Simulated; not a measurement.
# Mn2V2As2, HSE06: a self-consistent calculation at fixed positions

Program: an electronic-structure code (development build), plane waves with its own PAW datasets. The cell is strained, with displaced atoms. It was generated, and needn't be a real material.

## Input

Lengths are in Å, energies in eV and positions fractional. Keys for the starting density, mixing and convergence are left out.

```yaml
crystal:
  lattice:
    - [3.547531, 0.00827, 0.033288]
    - [0.00827, 3.855039, -0.005489]
    - [0.057982, -0.00956, 6.534116]
  atoms:
    - { symbol: Mn, position: [0.056806, 0.44466, 0.331184], spin: 4.5 }
    - { symbol: Mn, position: [0.507819, 0.993171, 0.656947], spin: 4.5 }
    - { symbol: V, position: [0.957821, 0.965722, 0.007988], spin: 2.0 }
    - { symbol: V, position: [0.512657, 0.523132, 0.005856], spin: 2.0 }
    - { symbol: As, position: [0.01067, 0.518916, 0.706092], spin: 0.0 }
    - { symbol: As, position: [0.505668, 0.014157, 0.261703], spin: 0.0 }
kpoints:
  mp_grid: { grid: [5, 5, 3], shift: [0, 0, 0] }
magnetization:
  spin_polarized: true
scf:
  occupations: { method: gaussian, width: 0.0369 }
hamiltonian:
  pseudopotentials: { kind: paw }
  xc: hse06
basis:
  ecutwfc: 420
```

## Result

- Free energy: -23334.5473 eV per cell, -3889.0912 eV per atom (its zero depends on the PAW datasets)
- Energy extrapolated to zero smearing: -23334.5473 eV per cell
- Valence electrons: 86
- k-points at the start of the run: 38
- Spin: collinear
- Total spin moment of the cell: about 8.1 μB

Electrons near each atom are the smooth valence density's integral over a sphere (radii in Å: Mn 1.40, V 1.40, As 1.40). The spheres may overlap, only waves up to 11 Å⁻¹ are summed, and the values aren't ionic charges. The spin moments are the program's own, from other spheres that don't overlap.

| Atom | Electrons | Spin moment, μB |
|---|---|---|
| Mn 1 | 14.41 | 3.85 |
| Mn 2 | 14.24 | 4.07 |
| V 3 | 12.61 | 1.38 |
| V 4 | 12.54 | -1.56 |
| As 5 | 14.45 | 0.00 |
| As 6 | 14.70 | -0.02 |

Long-wave Fourier components of the smooth valence density, as its integral over the cell times exp(-iG·r), in electrons:

| h k l | d, Å | Re | Im |
|---|---|---|---|
| 0 0 1 | 6.533 | 4.42 | -2.02 |
| 0 1 0 | 3.855 | 0.56 | 0.38 |
| 1 0 0 | 3.547 | -1.10 | -0.55 |
| 0 1 -1 | 3.324 | 6.73 | 7.47 |
| 0 1 1 | 3.316 | -4.70 | 1.65 |
| 0 0 2 | 3.267 | -11.8 | -6.37 |
| 1 0 1 | 3.141 | -3.87 | 7.28 |
| 1 0 -1 | 3.094 | 1.18 | 2.09 |
| 1 1 0 | 2.616 | -23.1 | 4.78 |
| 1 -1 0 | 2.604 | -19.9 | 6.94 |
| 0 1 -2 | 2.496 | -4.35 | 14.0 |
| 0 1 2 | 2.489 | 3.50 | -5.96 |
| 1 1 1 | 2.438 | 24.9 | 1.29 |
| 1 -1 1 | 2.432 | 29.6 | -4.12 |

This state isn't known to be the ground state.
